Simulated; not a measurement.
# Pr6In2O2, r2SCAN: a self-consistent calculation at fixed positions

Program: an electronic-structure code (development build), plane waves with its own PAW datasets. The cell is strained, with displaced atoms. It was generated, and needn't be a real material.

## Input

Lengths are in Å, energies in eV and positions fractional. Keys for the starting density, mixing and convergence are left out.

```yaml
crystal:
  lattice:
    - [5.0094, -0.0703, -4.998777]
    - [-0.102416, 5.05074, -0.032116]
    - [5.216683, -0.134531, 5.206059]
  atoms:
    - { symbol: Pr, position: [0.259582, 0.495701, 0.737399] }
    - { symbol: Pr, position: [0.738932, 0.541326, 0.254616] }
    - { symbol: Pr, position: [0.988149, 0.009152, 0.505108] }
    - { symbol: Pr, position: [0.512615, 0.014753, 0.018284] }
    - { symbol: Pr, position: [0.250481, 0.523975, 0.266069] }
    - { symbol: Pr, position: [0.766948, 0.50149, 0.763709] }
    - { symbol: In, position: [0.975113, 0.992295, 0.974114] }
    - { symbol: In, position: [0.515349, 0.003144, 0.513405] }
    - { symbol: O, position: [0.97009, 0.477802, 0.505358] }
    - { symbol: O, position: [0.497106, 0.459861, 0.008473] }
kpoints:
  mp_grid: { grid: [3, 4, 3], shift: [0.0, 0.0, 0.5] }
magnetization:
  spin_polarized: false
scf:
  occupations: { method: fermi_dirac }
  lower_state_search: standard
hamiltonian:
  pseudopotentials: { kind: paw }
  xc: r2scan
basis:
  ecutwfc: 500
```

## Result

- Free energy: -54054.2825 eV per cell, -5405.4283 eV per atom (its zero depends on the PAW datasets)
- Energy extrapolated to zero smearing: -54053.5117 eV per cell
- Valence electrons: 116
- k-points at the start of the run: 19
- Spin: not polarised

Electrons near each atom are the smooth valence density's integral over a sphere (radii in Å: Pr 1.40, In 1.40, O 0.95). The spheres may overlap, only waves up to 11 Å⁻¹ are summed, and the values aren't ionic charges.

| Atom | Electrons |
|---|---|
| Pr 1 | 10.41 |
| Pr 2 | 10.45 |
| Pr 3 | 10.46 |
| Pr 4 | 10.48 |
| Pr 5 | 10.42 |
| Pr 6 | 10.46 |
| In 7 | 11.48 |
| In 8 | 11.48 |
| O 9 | 5.68 |
| O 10 | 5.68 |

Long-wave Fourier components of the smooth valence density, as its integral over the cell times exp(-iG·r), in electrons:

| h k l | d, Å | Re | Im |
|---|---|---|---|
| 0 0 1 | 7.366 | -1.56 | 1.86 |
| 1 0 0 | 7.076 | -0.46 | 5.53 |
| 1 0 1 | 5.107 | -8.45 | 5.59 |
| 1 0 -1 | 5.099 | -7.91 | -2.00 |
| 0 1 0 | 5.047 | -7.54 | 0.45 |
| 0 1 -1 | 4.238 | -2.39 | -1.81 |
| 1 -1 0 | 4.148 | 1.12 | 1.59 |
| 0 1 1 | 4.094 | 4.14 | 1.07 |
| 1 1 0 | 4.071 | -0.87 | 4.33 |
| 0 0 2 | 3.683 | 13.0 | 0.34 |
| 1 -1 1 | 3.664 | 13.0 | -3.41 |
| 1 1 -1 | 3.608 | 12.7 | 2.14 |
| 1 -1 -1 | 3.567 | 13.1 | -3.23 |
| 2 0 0 | 3.538 | 12.6 | 4.25 |

This state isn't known to be the ground state.
